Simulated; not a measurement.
# NaAuBi, r2SCAN: a self-consistent calculation at fixed positions

Program: an electronic-structure code (development build), plane waves with its own PAW datasets. The cell is a known structure type with other elements put in, then strained and with its atoms displaced. It was generated, and needn't be a real material.

## Input

Lengths are in Å, energies in eV and positions fractional. Keys for the starting density, mixing and convergence are left out.

```yaml
crystal:
  lattice:
    - [-0.253879, 3.360418, 3.368202]
    - [3.205511, -0.057735, 3.172058]
    - [3.30099, 3.259753, -0.153214]
  atoms:
    - { symbol: Na, position: [0.953319, 0.031748, 0.01709] }
    - { symbol: Au, position: [0.272873, 0.257405, 0.262075] }
    - { symbol: Bi, position: [0.454367, 0.49807, 0.486958] }
kpoints:
  mp_grid: { grid: [5, 5, 5], shift: [0.0, 0.5, 0.0] }
magnetization:
  spin_polarized: false
scf:
  occupations: { method: fermi_dirac }
  lower_state_search: "off"
hamiltonian:
  pseudopotentials: { kind: paw }
  xc: r2scan
basis:
  ecutwfc: 500
```

## Result

- Free energy: -27063.2430 eV per cell, -9021.0810 eV per atom (its zero depends on the PAW datasets)
- Energy extrapolated to zero smearing: -27063.2243 eV per cell
- Valence electrons: 43
- k-points at the start of the run: 63
- Spin: not polarised

Electrons near each atom are the smooth valence density's integral over a sphere (radii in Å: Na 1.40, Au 1.40, Bi 1.40). The spheres may overlap, only waves up to 11 Å⁻¹ are summed, and the values aren't ionic charges.

| Atom | Electrons |
|---|---|
| Na 1 | 8.38 |
| Au 2 | 18.06 |
| Bi 3 | 13.02 |

Long-wave Fourier components of the smooth valence density, as its integral over the cell times exp(-iG·r), in electrons:

| h k l | d, Å | Re | Im |
|---|---|---|---|
| 1 0 0 | 4.083 | -4.90 | -15.1 |
| 0 0 1 | 3.924 | -3.81 | -15.8 |
| 0 1 0 | 3.779 | -3.32 | -15.4 |
| 1 1 1 | 3.693 | 1.93 | 9.59 |
| 0 1 1 | 3.364 | 2.65 | 0.32 |
| 1 0 1 | 3.336 | 2.51 | 7.21 |
| 1 1 0 | 3.333 | 2.73 | 5.65 |
| 1 0 -1 | 2.500 | 21.4 | 2.99 |
| 1 -1 0 | 2.425 | 20.4 | 3.55 |
| 2 1 1 | 2.369 | 18.6 | 1.52 |
| 0 1 -1 | 2.347 | 20.6 | -0.67 |
| 1 1 2 | 2.316 | 19.1 | -1.24 |
| 1 2 1 | 2.254 | 18.7 | -1.83 |
| 1 -1 -1 | 2.116 | -0.01 | 9.87 |

This state isn't known to be the ground state.
